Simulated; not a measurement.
# KI, r2SCAN: a self-consistent calculation at fixed positions

Program: an electronic-structure code (development build), plane waves with its own PAW datasets. The cell is a known structure type with other elements put in, then strained and with its atoms displaced. It was generated, and needn't be a real material.

## Input

Lengths are in Å, energies in eV and positions fractional. Keys for the starting density, mixing and convergence are left out.

```yaml
crystal:
  lattice:
    - [-0.000376, 3.492751, 3.499433]
    - [3.483953, -0.081311, 3.580367]
    - [3.482794, 3.572526, -0.080152]
  atoms:
    - { symbol: K, position: [0.921313, 0.992573, 0.041824] }
    - { symbol: I, position: [0.444325, 0.569591, 0.411466] }
kpoints:
  mp_grid: { grid: [5, 4, 4], shift: [0.5, 0.5, 0.5] }
magnetization:
  spin_polarized: false
scf:
  occupations: { method: fermi_dirac }
  lower_state_search: "off"
hamiltonian:
  pseudopotentials: { kind: paw }
  xc: r2scan
basis:
  ecutwfc: 500
```

## Result

- Free energy: -9073.7394 eV per cell, -4536.8697 eV per atom (its zero depends on the PAW datasets)
- Energy extrapolated to zero smearing: -9073.7394 eV per cell
- Valence electrons: 26
- k-points at the start of the run: 40
- Spin: not polarised

Electrons near each atom are the smooth valence density's integral over a sphere (radii in Å: K 1.40, I 1.40). The spheres may overlap, only waves up to 11 Å⁻¹ are summed, and the values aren't ionic charges.

| Atom | Electrons |
|---|---|
| K 1 | 7.84 |
| I 2 | 15.16 |

Long-wave Fourier components of the smooth valence density, as its integral over the cell times exp(-iG·r), in electrons:

| h k l | d, Å | Re | Im |
|---|---|---|---|
| 0 1 0 | 4.154 | -5.26 | 5.72 |
| 0 0 1 | 4.152 | -4.74 | -8.42 |
| 1 0 0 | 4.032 | -6.33 | -1.35 |
| 1 1 1 | 4.032 | -5.22 | -3.97 |
| 1 1 0 | 3.577 | 16.6 | 1.95 |
| 1 0 1 | 3.571 | 12.8 | 10.5 |
| 0 1 1 | 3.484 | 16.9 | 0.14 |
| 0 1 -1 | 2.586 | 8.90 | -6.00 |
| 1 2 1 | 2.496 | 12.3 | 1.59 |
| 1 0 -1 | 2.495 | 11.3 | 1.13 |
| 1 -1 0 | 2.494 | 9.67 | 7.75 |
| 1 1 2 | 2.493 | 8.51 | 7.25 |
| 2 1 1 | 2.472 | 8.62 | 8.94 |
| 1 2 0 | 2.179 | -3.32 | 5.50 |

This state isn't known to be the ground state.
